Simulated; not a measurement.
# O16Be6Sr2NbP2Cs, r2SCAN: a self-consistent calculation at fixed positions

Program: an electronic-structure code (development build), plane waves with its own PAW datasets. The cell is a stack of two films. It was generated, and needn't be a real material.

## Input

Lengths are in Å, energies in eV and positions fractional. Keys for the starting density, mixing and convergence are left out.

```yaml
crystal:
  lattice:
    - [4.968978, -0.053932, 0.023013]
    - [0.317116, -9.180385, 0.093879]
    - [0.042625, -0.093609, 9.154776]
  atoms:
    - { symbol: O, position: [0.977928, 0.074338, 0.083427] }
    - { symbol: O, position: [0.472548, 0.570607, 0.224567] }
    - { symbol: Be, position: [0.968303, 0.819367, 0.355276] }
    - { symbol: Be, position: [0.003607, 0.339683, 0.360056] }
    - { symbol: O, position: [0.655773, 0.843851, 0.360557] }
    - { symbol: O, position: [0.634039, 0.32538, 0.078977] }
    - { symbol: O, position: [0.151483, 0.824319, 0.223637] }
    - { symbol: O, position: [0.652335, 0.328157, 0.369457] }
    - { symbol: O, position: [0.625901, 0.810206, 0.071967] }
    - { symbol: O, position: [0.145317, 0.328422, 0.213484] }
    - { symbol: Sr, position: [0.490437, 0.07697, 0.201159] }
    - { symbol: Sr, position: [0.978861, 0.584246, 0.066256] }
    - { symbol: Be, position: [0.454859, 0.395813, 0.215213] }
    - { symbol: Be, position: [0.466298, 0.763008, 0.193386] }
    - { symbol: Be, position: [0.010786, 0.891018, 0.069482] }
    - { symbol: Be, position: [0.966296, 0.245819, 0.07417] }
    - { symbol: Nb, position: [0.218192, 0.433874, 0.823749] }
    - { symbol: O, position: [0.938737, 0.500104, 0.720557] }
    - { symbol: O, position: [0.530172, 0.358557, 0.929087] }
    - { symbol: O, position: [0.740167, 0.782742, 0.642088] }
    - { symbol: O, position: [0.219317, 0.066011, 0.458931] }
    - { symbol: O, position: [0.466907, 0.569793, 0.702624] }
    - { symbol: O, position: [0.280031, 0.269287, 0.649955] }
    - { symbol: O, position: [0.030351, 0.286685, 0.928727] }
    - { symbol: O, position: [0.687392, 0.552187, 0.450056] }
    - { symbol: P, position: [0.719994, 0.615035, 0.62731] }
    - { symbol: P, position: [0.289806, 0.238121, 0.46958] }
    - { symbol: Cs, position: [0.258287, 0.916842, 0.824931] }
kpoints:
  mp_grid: { grid: [4, 2, 2], shift: [0.0, 0.0, 0.5] }
magnetization:
  spin_polarized: false
scf:
  occupations: { method: gaussian, width: 0.0108 }
  lower_state_search: "off"
hamiltonian:
  pseudopotentials: { kind: paw }
  xc: r2scan
basis:
  ecutwfc: 500
```

## Result

- Free energy: -28544.4671 eV per cell, -1019.4453 eV per atom (its zero depends on the PAW datasets)
- Energy extrapolated to zero smearing: -28544.4671 eV per cell
- Valence electrons: 160
- k-points at the start of the run: 8
- Spin: not polarised

Electrons near each atom are the smooth valence density's integral over a sphere (radii in Å: O 0.95, Be 1.31, Sr 1.40, Nb 1.40, P 1.39, Cs 1.40). The spheres may overlap, only waves up to 11 Å⁻¹ are summed, and the values aren't ionic charges.

| Atom | Electrons |
|---|---|
| O 1 | 5.78 |
| O 2 | 5.68 |
| Be 3 | 3.45 |
| Be 4 | 3.42 |
| O 5 | 5.67 |
| O 6 | 5.76 |
| O 7 | 5.88 |
| O 8 | 5.61 |
| O 9 | 5.76 |
| O 10 | 5.88 |
| Sr 11 | 8.02 |
| Sr 12 | 8.01 |
| Be 13 | 3.95 |
| Be 14 | 4.28 |
| Be 15 | 2.67 |
| Be 16 | 4.98 |
| Nb 17 | 12.14 |
| O 18 | 5.93 |
| O 19 | 5.71 |
| O 20 | 5.79 |
| O 21 | 5.68 |
| O 22 | 5.98 |
| O 23 | 5.71 |
| O 24 | 5.85 |
| O 25 | 5.56 |
| P 26 | 8.27 |
| P 27 | 6.00 |
| Cs 28 | 6.67 |

Long-wave Fourier components of the smooth valence density, as its integral over the cell times exp(-iG·r), in electrons:

| h k l | d, Å | Re | Im |
|---|---|---|---|
| 0 1 0 | 9.175 | -22.8 | -10.3 |
| 0 0 1 | 9.153 | 14.3 | -11.9 |
| 0 1 1 | 6.546 | -2.21 | -25.5 |
| 0 1 -1 | 6.415 | -2.78 | 11.5 |
| 1 0 0 | 4.964 | -7.73 | -5.88 |
| 0 2 0 | 4.588 | -0.40 | 18.1 |
| 0 0 2 | 4.577 | -12.1 | -9.54 |
| 1 1 0 | 4.451 | -16.7 | -11.0 |
| 1 0 1 | 4.379 | 21.0 | 2.71 |
| 1 0 -1 | 4.348 | 0.57 | -12.7 |
| 1 -1 0 | 4.286 | 22.0 | -2.20 |
| 0 2 1 | 4.135 | -3.17 | 19.7 |
| 0 1 2 | 4.129 | 19.4 | -10.9 |
| 0 2 -1 | 4.068 | 3.72 | 2.47 |

This state isn't known to be the ground state.
